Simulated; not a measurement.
# Sr2B2Cu2, BLYP: a self-consistent calculation at fixed positions

Program: an electronic-structure code (development build), plane waves with its own PAW datasets. The cell is a known structure type with other elements put in, at an estimated volume. It was generated, and needn't be a real material.

## Input

Lengths are in Å, energies in eV and positions fractional. Keys for the starting density, mixing and convergence are left out.

```yaml
crystal:
  lattice:
    - [3.775796, 0.0, 0.0]
    - [0.0, 3.775796, 0.0]
    - [0.0, 0.0, 7.299354]
  atoms:
    - { symbol: Sr, position: [0.0, 0.5, 0.2] }
    - { symbol: Sr, position: [0.5, 0.0, 0.8] }
    - { symbol: B, position: [0.0, 0.0, 0.0] }
    - { symbol: B, position: [0.5, 0.5, 0.0] }
    - { symbol: Cu, position: [0.0, 0.5, 0.7] }
    - { symbol: Cu, position: [0.5, 0.0, 0.3] }
kpoints:
  mp_grid: { grid: [5, 5, 3], shift: [0.5, 0.5, 0.5] }
magnetization:
  spin_polarized: false
scf:
  occupations: { method: fermi_dirac }
  lower_state_search: "off"
hamiltonian:
  pseudopotentials: { kind: paw }
  xc: blyp
basis:
  ecutwfc: 420
```

## Result

- Free energy: -20684.6204 eV per cell, -3447.4367 eV per atom (its zero depends on the PAW datasets)
- Energy extrapolated to zero smearing: -20684.5407 eV per cell
- Valence electrons: 64
- k-points at the start of the run: 12
- Spin: not polarised

Electrons near each atom are the smooth valence density's integral over a sphere (radii in Å: Sr 1.40, B 1.15, Cu 1.40). The spheres may overlap, only waves up to 11 Å⁻¹ are summed, and the values aren't ionic charges.

| Atom | Electrons |
|---|---|
| Sr 1 | 8.58 |
| Sr 2 | 8.58 |
| B 3 | 2.60 |
| B 4 | 2.60 |
| Cu 5 | 18.36 |
| Cu 6 | 18.36 |

Long-wave Fourier components of the smooth valence density, as its integral over the cell times exp(-iG·r), in electrons:

| h k l | d, Å | Re | Im |
|---|---|---|---|
| 0 0 1 | 7.299 | -0.54 | 0.00 |
| 0 0 2 | 3.650 | -31.2 | 0.00 |
| 0 1 1 | 3.354 | 0.00 | -19.0 |
| 0 1 -1 | 3.354 | 0.00 | 19.0 |
| 1 0 1 | 3.354 | 0.00 | 19.0 |
| 1 0 -1 | 3.354 | 0.00 | -19.0 |
| 1 1 0 | 2.670 | -33.3 | 0.00 |
| 1 -1 0 | 2.670 | -33.3 | 0.00 |
| 0 1 2 | 2.624 | 0.00 | 20.6 |
| 0 1 -2 | 2.624 | 0.00 | -20.6 |
| 1 0 2 | 2.624 | 0.00 | -20.6 |
| 1 0 -2 | 2.624 | 0.00 | 20.6 |
| 1 1 1 | 2.507 | 7.87 | 0.00 |
| 1 1 -1 | 2.507 | 7.87 | 0.00 |

This state isn't known to be the ground state.
